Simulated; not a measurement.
# Pd5Ca, PBE: a self-consistent calculation at fixed positions

Program: an electronic-structure code (development build), plane waves with its own PAW datasets. The cell is a crystal's, with a point defect. It was generated, and needn't be a real material.

## Input

Lengths are in Å, energies in eV and positions fractional. Keys for the starting density, mixing and convergence are left out.

```yaml
crystal:
  lattice:
    - [2.452971, 4.492129, 0.01702]
    - [-2.53182, 4.537652, -0.022527]
    - [0.032455, -0.002609, 4.11581]
  atoms:
    - { symbol: Pd, position: [0.032474, 0.998116, 0.033134] }
    - { symbol: Pd, position: [0.501619, 0.497893, 0.482856] }
    - { symbol: Pd, position: [0.514281, 0.996973, 0.479362] }
    - { symbol: Ca, position: [0.018353, 0.493986, 0.507559] }
    - { symbol: Pd, position: [0.328557, 0.338923, 0.018646] }
    - { symbol: Pd, position: [0.663939, 0.687564, 0.01239] }
kpoints:
  mp_grid: { grid: [4, 4, 5], shift: [0.0, 0.5, 0.0] }
magnetization:
  spin_polarized: false
scf:
  occupations: { method: fermi_dirac }
  lower_state_search: "off"
hamiltonian:
  pseudopotentials: { kind: paw }
  xc: pbe
basis:
  ecutwfc: 420
```

## Result

- Free energy: -36678.7073 eV per cell, -6113.1179 eV per atom (its zero depends on the PAW datasets)
- Energy extrapolated to zero smearing: -36678.6406 eV per cell
- Valence electrons: 100
- k-points at the start of the run: 40
- Spin: not polarised

Electrons near each atom are the smooth valence density's integral over a sphere (radii in Å: Pd 1.40, Ca 1.40). The spheres may overlap, only waves up to 11 Å⁻¹ are summed, and the values aren't ionic charges.

| Atom | Electrons |
|---|---|
| Pd 1 | 17.08 |
| Pd 2 | 17.64 |
| Pd 3 | 17.79 |
| Ca 4 | 9.43 |
| Pd 5 | 17.70 |
| Pd 6 | 17.67 |

Long-wave Fourier components of the smooth valence density, as its integral over the cell times exp(-iG·r), in electrons:

| h k l | d, Å | Re | Im |
|---|---|---|---|
| 1 1 0 | 4.514 | -8.99 | -0.19 |
| 0 1 0 | 4.396 | -6.08 | 1.08 |
| 1 0 0 | 4.331 | -21.6 | -2.68 |
| 0 0 1 | 4.115 | 6.79 | -8.69 |
| 1 1 -1 | 3.043 | 4.07 | -1.63 |
| 1 1 1 | 3.040 | 4.24 | -3.95 |
| 0 1 -1 | 3.026 | 6.82 | 3.07 |
| 1 0 1 | 3.003 | 16.5 | -1.28 |
| 0 1 1 | 2.983 | 6.19 | -0.63 |
| 1 0 -1 | 2.964 | 17.8 | -4.76 |
| 1 2 0 | 2.597 | 14.8 | -4.59 |
| 2 1 0 | 2.556 | 24.5 | -5.23 |
| 1 -1 0 | 2.492 | 24.5 | 1.54 |
| 2 2 0 | 2.257 | 22.8 | -4.30 |

This state isn't known to be the ground state.
